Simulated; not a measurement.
# Ba2CaMoO6, PBE: a self-consistent calculation at fixed positions

Program: an electronic-structure code (development build), plane waves with its own PAW datasets. The cell is strained, with displaced atoms. It was generated, and needn't be a real material.

## Input

Lengths are in Å, energies in eV and positions fractional. Keys for the starting density, mixing and convergence are left out.

```yaml
crystal:
  lattice:
    - [-0.00268, 4.205894, 4.200728]
    - [4.204694, -0.003261, 4.201309]
    - [4.202246, 4.204027, -0.000813]
  atoms:
    - { symbol: Ba, position: [0.24882, 0.273766, 0.220417] }
    - { symbol: Ba, position: [0.764468, 0.754599, 0.751362] }
    - { symbol: Ca, position: [0.00158, 0.980467, 0.026843] }
    - { symbol: Mo, position: [0.480889, 0.476529, 0.518577] }
    - { symbol: O, position: [0.735574, 0.25102, 0.264107] }
    - { symbol: O, position: [0.300889, 0.728328, 0.241574] }
    - { symbol: O, position: [0.273232, 0.747205, 0.737443] }
    - { symbol: O, position: [0.756129, 0.279656, 0.702485] }
    - { symbol: O, position: [0.295154, 0.2671, 0.730667] }
    - { symbol: O, position: [0.718876, 0.714791, 0.285166] }
kpoints:
  mp_grid: { grid: [4, 4, 4], shift: [0.0, 0.0, 0.0] }
magnetization:
  spin_polarized: false
scf:
  occupations: { method: gaussian, width: 0.1221 }
  lower_state_search: "off"
hamiltonian:
  pseudopotentials: { kind: paw }
  xc: pbe
basis:
  ecutwfc: 420
```

## Result

- Free energy: -22086.9909 eV per cell, -2208.6991 eV per atom (its zero depends on the PAW datasets)
- Energy extrapolated to zero smearing: -22086.9909 eV per cell
- Valence electrons: 80
- k-points at the start of the run: 36
- Spin: not polarised

Electrons near each atom are the smooth valence density's integral over a sphere (radii in Å: Ba 1.40, Ca 1.40, Mo 1.40, O 0.95). The spheres may overlap, only waves up to 11 Å⁻¹ are summed, and the values aren't ionic charges.

| Atom | Electrons |
|---|---|
| Ba 1 | 7.36 |
| Ba 2 | 7.36 |
| Ca 3 | 8.88 |
| Mo 4 | 13.96 |
| O 5 | 5.68 |
| O 6 | 5.70 |
| O 7 | 5.64 |
| O 8 | 5.66 |
| O 9 | 5.91 |
| O 10 | 5.68 |

Long-wave Fourier components of the smooth valence density, as its integral over the cell times exp(-iG·r), in electrons:

| h k l | d, Å | Re | Im |
|---|---|---|---|
| 0 1 0 | 4.857 | -7.26 | -0.43 |
| 1 0 0 | 4.856 | -7.61 | -0.75 |
| 0 0 1 | 4.853 | -5.81 | -0.25 |
| 1 1 1 | 4.852 | -7.24 | -1.63 |
| 1 0 1 | 4.207 | 16.8 | -3.06 |
| 0 1 1 | 4.205 | 16.3 | 1.65 |
| 1 1 0 | 4.201 | 16.9 | 2.29 |
| 1 -1 0 | 2.976 | 11.2 | 0.08 |
| 0 1 -1 | 2.973 | 11.2 | 3.31 |
| 2 1 1 | 2.972 | 11.8 | 3.02 |
| 1 0 -1 | 2.972 | 10.8 | -1.24 |
| 1 1 2 | 2.972 | 10.7 | -2.48 |
| 1 2 1 | 2.972 | 11.0 | 1.22 |
| 1 -1 1 | 2.537 | 1.67 | -0.19 |

This state isn't known to be the ground state.
